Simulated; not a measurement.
# Mn4O8H4, PBE: a self-consistent calculation at fixed positions

Program: an electronic-structure code (development build), plane waves with its own PAW datasets. The cell is strained, with displaced atoms. It was generated, and needn't be a real material.

## Input

Lengths are in Å, energies in eV and positions fractional. Keys for the starting density, mixing and convergence are left out.

```yaml
crystal:
  lattice:
    - [10.520686, -0.000447, -0.00021]
    - [-0.00012, 2.831331, -0.000227]
    - [-9.0e-05, -0.00036, 4.491022]
  atoms:
    - { symbol: Mn, position: [0.132735, 0.253186, 0.940622] }
    - { symbol: Mn, position: [0.36512, 0.768343, 0.437309] }
    - { symbol: Mn, position: [0.632503, 0.246383, 0.554] }
    - { symbol: Mn, position: [0.860552, 0.758985, 0.051848] }
    - { symbol: O, position: [0.809152, 0.268096, 0.290741] }
    - { symbol: O, position: [0.681626, 0.756067, 0.792113] }
    - { symbol: O, position: [0.312398, 0.229781, 0.207018] }
    - { symbol: O, position: [0.185141, 0.749543, 0.689931] }
    - { symbol: O, position: [0.930533, 0.253356, 0.802945] }
    - { symbol: O, position: [0.569441, 0.754278, 0.287418] }
    - { symbol: O, position: [0.428608, 0.251824, 0.705846] }
    - { symbol: O, position: [0.073516, 0.750703, 0.199914] }
    - { symbol: H, position: [0.898763, 0.264296, 0.6025] }
    - { symbol: H, position: [0.60483, 0.74897, 0.10427] }
    - { symbol: H, position: [0.39217, 0.241316, 0.89044] }
    - { symbol: H, position: [0.102824, 0.749313, 0.406167] }
kpoints:
  mp_grid: { grid: [2, 6, 4], shift: [0.0, 0.0, 0.5] }
magnetization:
  spin_polarized: false
scf:
  occupations: { method: fermi_dirac }
  lower_state_search: "off"
hamiltonian:
  pseudopotentials: { kind: paw }
  xc: pbe
basis:
  ecutwfc: 420
```

## Result

- Free energy: -20195.1131 eV per cell, -1262.1946 eV per atom (its zero depends on the PAW datasets)
- Energy extrapolated to zero smearing: -20194.7840 eV per cell
- Valence electrons: 112
- k-points at the start of the run: 24
- Spin: not polarised

Electrons near each atom are the smooth valence density's integral over a sphere (radii in Å: Mn 1.40, O 0.95, H 0.66). The spheres may overlap, only waves up to 11 Å⁻¹ are summed, and the values aren't ionic charges.

| Atom | Electrons |
|---|---|
| Mn 1 | 15.31 |
| Mn 2 | 15.46 |
| Mn 3 | 15.39 |
| Mn 4 | 15.39 |
| O 5 | 5.69 |
| O 6 | 5.70 |
| O 7 | 5.71 |
| O 8 | 5.68 |
| O 9 | 5.92 |
| O 10 | 5.96 |
| O 11 | 5.94 |
| O 12 | 5.90 |
| H 13 | 1.08 |
| H 14 | 1.26 |
| H 15 | 1.22 |
| H 16 | 1.06 |

Long-wave Fourier components of the smooth valence density, as its integral over the cell times exp(-iG·r), in electrons:

| h k l | d, Å | Re | Im |
|---|---|---|---|
| 1 0 0 | 10.521 | -0.57 | 0.02 |
| 2 0 0 | 5.260 | -7.17 | -0.86 |
| 0 0 1 | 4.491 | 0.30 | -0.31 |
| 1 0 -1 | 4.130 | 31.2 | 0.14 |
| 1 0 1 | 4.130 | 30.8 | 1.88 |
| 3 0 0 | 3.507 | -0.45 | -0.86 |
| 2 0 -1 | 3.416 | -12.8 | -0.49 |
| 2 0 1 | 3.416 | 12.9 | 1.66 |
| 0 1 0 | 2.831 | 1.92 | 0.01 |
| 3 0 -1 | 2.764 | -23.5 | -0.99 |
| 3 0 1 | 2.764 | -24.8 | -1.04 |
| 1 -1 0 | 2.734 | -1.16 | -0.66 |
| 1 1 0 | 2.734 | -1.43 | -1.15 |
| 4 0 0 | 2.630 | -42.2 | -2.10 |

This state isn't known to be the ground state.
